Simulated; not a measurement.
# ReO6Sr2Zn, r2SCAN: a self-consistent calculation at fixed positions

Program: an electronic-structure code (development build), plane waves with its own PAW datasets. The cell matches entry 4031264 of the Crystallography Open Database, at 0.997 times its volume per atom.

## Input

Lengths are in Å, energies in eV and positions fractional. Keys for the starting density, mixing and convergence are left out.

```yaml
crystal:
  lattice:
    - [-2.78647043, 2.78647043, 3.99866125]
    - [2.78647043, -2.78647043, 3.99866125]
    - [2.78647043, 2.78647043, -3.99866125]
  atoms:
    - { symbol: Re, position: [0.5, 0.5, 0.0] }
    - { symbol: O, position: [0.257, 0.257, 0.0] }
    - { symbol: O, position: [0.743, 0.743, 0.0] }
    - { symbol: O, position: [0.2238, 0.2934, 0.5172] }
    - { symbol: O, position: [0.2934, 0.7762, 0.0696] }
    - { symbol: O, position: [0.7762, 0.7066, 0.4828] }
    - { symbol: O, position: [0.7066, 0.2238, 0.9304] }
    - { symbol: Sr, position: [0.75, 0.25, 0.5] }
    - { symbol: Sr, position: [0.25, 0.75, 0.5] }
    - { symbol: Zn, position: [0.0, 0.0, 0.0] }
kpoints:
  mp_grid: { grid: [4, 4, 5], shift: [0.5, 0.5, 0.0] }
magnetization:
  spin_polarized: false
scf:
  occupations: { method: fermi_dirac }
  lower_state_search: "off"
hamiltonian:
  pseudopotentials: { kind: paw }
  xc: r2scan
basis:
  ecutwfc: 500
```

## Result

- Free energy: -24736.5691 eV per cell, -2473.6569 eV per atom (its zero depends on the PAW datasets)
- Energy extrapolated to zero smearing: -24736.4764 eV per cell
- Valence electrons: 83
- k-points at the start of the run: 40
- Spin: not polarised

Electrons near each atom are the smooth valence density's integral over a sphere (radii in Å: Re 1.40, O 0.95, Sr 1.40, Zn 1.40). The spheres may overlap, only waves up to 11 Å⁻¹ are summed, and the values aren't ionic charges.

| Atom | Electrons |
|---|---|
| Re 1 | 14.58 |
| O 2 | 5.76 |
| O 3 | 5.76 |
| O 4 | 5.77 |
| O 5 | 5.77 |
| O 6 | 5.77 |
| O 7 | 5.77 |
| Sr 8 | 8.02 |
| Sr 9 | 8.02 |
| Zn 10 | 11.72 |

Long-wave Fourier components of the smooth valence density, as its integral over the cell times exp(-iG·r), in electrons:

| h k l | d, Å | Re | Im |
|---|---|---|---|
| 1 0 0 | 4.572 | -2.62 | 0.00 |
| 0 1 0 | 4.572 | -2.62 | 0.00 |
| 0 1 -1 | 4.572 | -2.62 | 0.00 |
| 1 0 -1 | 4.572 | -2.62 | 0.00 |
| 1 1 -1 | 3.999 | 17.8 | 0.00 |
| 0 0 1 | 3.941 | 16.8 | 0.00 |
| 1 -1 0 | 3.941 | 16.8 | 0.00 |
| 0 2 -1 | 2.807 | 14.6 | 0.00 |
| 1 1 0 | 2.807 | 14.6 | 0.00 |
| 1 1 -2 | 2.807 | 14.6 | 0.00 |
| 2 0 -1 | 2.807 | 14.6 | 0.00 |
| 1 -1 1 | 2.787 | 17.0 | 0.00 |
| 1 -1 -1 | 2.787 | 17.0 | 0.00 |
| 1 2 -2 | 2.405 | 1.50 | 0.00 |

This state isn't known to be the ground state.
